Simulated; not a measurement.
# Pb4Mg4Ba2, a composed functional: a self-consistent calculation at fixed positions

Program: an electronic-structure code (development build), plane waves with its own PAW datasets. The cell matches entry 7222660 of the Crystallography Open Database, at 1.048 times its volume per atom.

## Input

Lengths are in Å, energies in eV and positions fractional. Keys for the starting density, mixing and convergence are left out.

```yaml
crystal:
  lattice:
    - [5.078851, 0.0, 0.0]
    - [0.0, 5.078851, 0.0]
    - [0.0, 0.0, 12.300976]
  atoms:
    - { symbol: Pb, position: [0.0, 0.5, 0.867] }
    - { symbol: Pb, position: [0.5, 0.0, 0.133] }
    - { symbol: Mg, position: [0.0, 0.0, 0.0] }
    - { symbol: Mg, position: [0.5, 0.5, 0.0] }
    - { symbol: Mg, position: [0.0, 0.5, 0.631] }
    - { symbol: Mg, position: [0.5, 0.0, 0.369] }
    - { symbol: Ba, position: [0.0, 0.5, 0.253] }
    - { symbol: Ba, position: [0.5, 0.0, 0.747] }
    - { symbol: Pb, position: [0.0, 0.0, 0.5] }
    - { symbol: Pb, position: [0.5, 0.5, 0.5] }
kpoints:
  mp_grid: { grid: [4, 4, 2], shift: [0.0, 0.0, 0.0] }
magnetization:
  spin_polarized: false
scf:
  occupations: { method: cold, width: 0.012 }
  lower_state_search: "off"
hamiltonian:
  pseudopotentials: { kind: paw }
  xc:
    exchange: { pbe: { weight: 1.0, kappa: 0.989, mu: 0.1925 } }
    correlation: lyp
basis:
  ecutwfc: 420
```

## Result

- Free energy: -66929.1400 eV per cell, -6692.9140 eV per atom (its zero depends on the PAW datasets)
- Energy extrapolated to zero smearing: -66929.1400 eV per cell
- Valence electrons: 116
- k-points at the start of the run: 12
- Spin: not polarised

Electrons near each atom are the smooth valence density's integral over a sphere (radii in Å: Pb 1.40, Mg 1.40, Ba 1.40). The spheres may overlap, only waves up to 11 Å⁻¹ are summed, and the values aren't ionic charges.

| Atom | Electrons |
|---|---|
| Pb 1 | 12.19 |
| Pb 2 | 12.19 |
| Mg 3 | 8.84 |
| Mg 4 | 8.84 |
| Mg 5 | 8.93 |
| Mg 6 | 8.93 |
| Ba 7 | 7.33 |
| Ba 8 | 7.33 |
| Pb 9 | 12.12 |
| Pb 10 | 12.12 |

Long-wave Fourier components of the smooth valence density, as its integral over the cell times exp(-iG·r), in electrons:

| h k l | d, Å | Re | Im |
|---|---|---|---|
| 0 0 1 | 12.301 | -2.98 | 0.00 |
| 0 0 2 | 6.151 | 23.2 | 0.00 |
| 0 1 1 | 4.694 | 0.00 | -16.1 |
| 0 1 -1 | 4.694 | 0.00 | 16.1 |
| 1 0 1 | 4.694 | 0.00 | 16.1 |
| 1 0 -1 | 4.694 | 0.00 | -16.1 |
| 0 0 3 | 4.100 | -6.22 | 0.00 |
| 0 1 2 | 3.916 | 0.00 | -3.68 |
| 0 1 -2 | 3.916 | 0.00 | 3.68 |
| 1 0 2 | 3.916 | 0.00 | 3.68 |
| 1 0 -2 | 3.916 | 0.00 | -3.68 |
| 1 1 0 | 3.591 | -8.94 | 0.00 |
| 1 -1 0 | 3.591 | -8.94 | 0.00 |
| 1 1 1 | 3.447 | -3.37 | 0.00 |

This state isn't known to be the ground state.
